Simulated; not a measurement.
# Te6Rb2Hf2Co2, r2SCAN: a self-consistent calculation at fixed positions

Program: an electronic-structure code (development build), plane waves with its own PAW datasets. The cell is a known structure type with other elements put in, then strained and with its atoms displaced. It was generated, and needn't be a real material.

## Input

Lengths are in Å, energies in eV and positions fractional. Keys for the starting density, mixing and convergence are left out.

```yaml
crystal:
  lattice:
    - [8.706735, 0.001944, 0.001761]
    - [0.000911, 4.086304, -0.021594]
    - [-3.849999, -0.052661, 9.811113]
  atoms:
    - { symbol: Te, position: [0.124162, 0.759089, 0.861886] }
    - { symbol: Te, position: [0.903264, 0.208891, 0.118044] }
    - { symbol: Rb, position: [0.734532, 0.293366, 0.694783] }
    - { symbol: Rb, position: [0.24612, 0.738307, 0.304461] }
    - { symbol: Te, position: [0.455684, 0.23546, 0.146979] }
    - { symbol: Te, position: [0.527186, 0.796964, 0.888135] }
    - { symbol: Hf, position: [0.678893, 0.782851, 0.183322] }
    - { symbol: Hf, position: [0.28726, 0.232815, 0.845482] }
    - { symbol: Te, position: [0.703984, 0.649845, 0.440841] }
    - { symbol: Te, position: [0.305895, 0.236728, 0.565704] }
    - { symbol: Co, position: [0.080348, 0.740841, 0.595637] }
    - { symbol: Co, position: [0.920716, 0.18368, 0.426922] }
kpoints:
  mp_grid: { grid: [3, 5, 2], shift: [0.0, 0.0, 0.5] }
magnetization:
  spin_polarized: false
scf:
  occupations: { method: fermi_dirac }
  lower_state_search: "off"
hamiltonian:
  pseudopotentials: { kind: paw }
  xc: r2scan
basis:
  ecutwfc: 500
```

## Result

- Free energy: -90257.4381 eV per cell, -7521.4532 eV per atom (its zero depends on the PAW datasets)
- Energy extrapolated to zero smearing: -90257.2656 eV per cell
- Valence electrons: 200
- k-points at the start of the run: 15
- Spin: not polarised

Electrons near each atom are the smooth valence density's integral over a sphere (radii in Å: Te 1.40, Rb 1.40, Hf 1.40, Co 1.39). The spheres may overlap, only waves up to 11 Å⁻¹ are summed, and the values aren't ionic charges.

| Atom | Electrons |
|---|---|
| Te 1 | 14.50 |
| Te 2 | 14.12 |
| Rb 3 | 7.51 |
| Rb 4 | 7.51 |
| Te 5 | 14.37 |
| Te 6 | 14.32 |
| Hf 7 | 23.96 |
| Hf 8 | 24.20 |
| Te 9 | 14.23 |
| Te 10 | 14.11 |
| Co 11 | 16.19 |
| Co 12 | 16.14 |

Long-wave Fourier components of the smooth valence density, as its integral over the cell times exp(-iG·r), in electrons:

| h k l | d, Å | Re | Im |
|---|---|---|---|
| 0 0 1 | 9.812 | 3.90 | -0.60 |
| 1 0 0 | 8.106 | -3.58 | -5.06 |
| 1 0 -1 | 7.802 | -78.8 | -13.2 |
| 1 0 1 | 5.361 | 23.0 | 0.57 |
| 1 0 -2 | 5.103 | -7.50 | 1.15 |
| 0 0 2 | 4.906 | -2.13 | 1.46 |
| 2 0 -1 | 4.348 | 1.14 | 4.79 |
| 0 1 0 | 4.086 | 11.7 | -1.24 |
| 2 0 0 | 4.053 | -20.2 | -5.41 |
| 2 0 -2 | 3.901 | 16.6 | 22.9 |
| 0 1 -1 | 3.786 | 3.86 | 2.41 |
| 0 1 1 | 3.758 | 16.1 | -4.11 |
| 1 -1 0 | 3.654 | 25.2 | -0.33 |
| 1 0 2 | 3.648 | 35.2 | 0.16 |

This state isn't known to be the ground state.
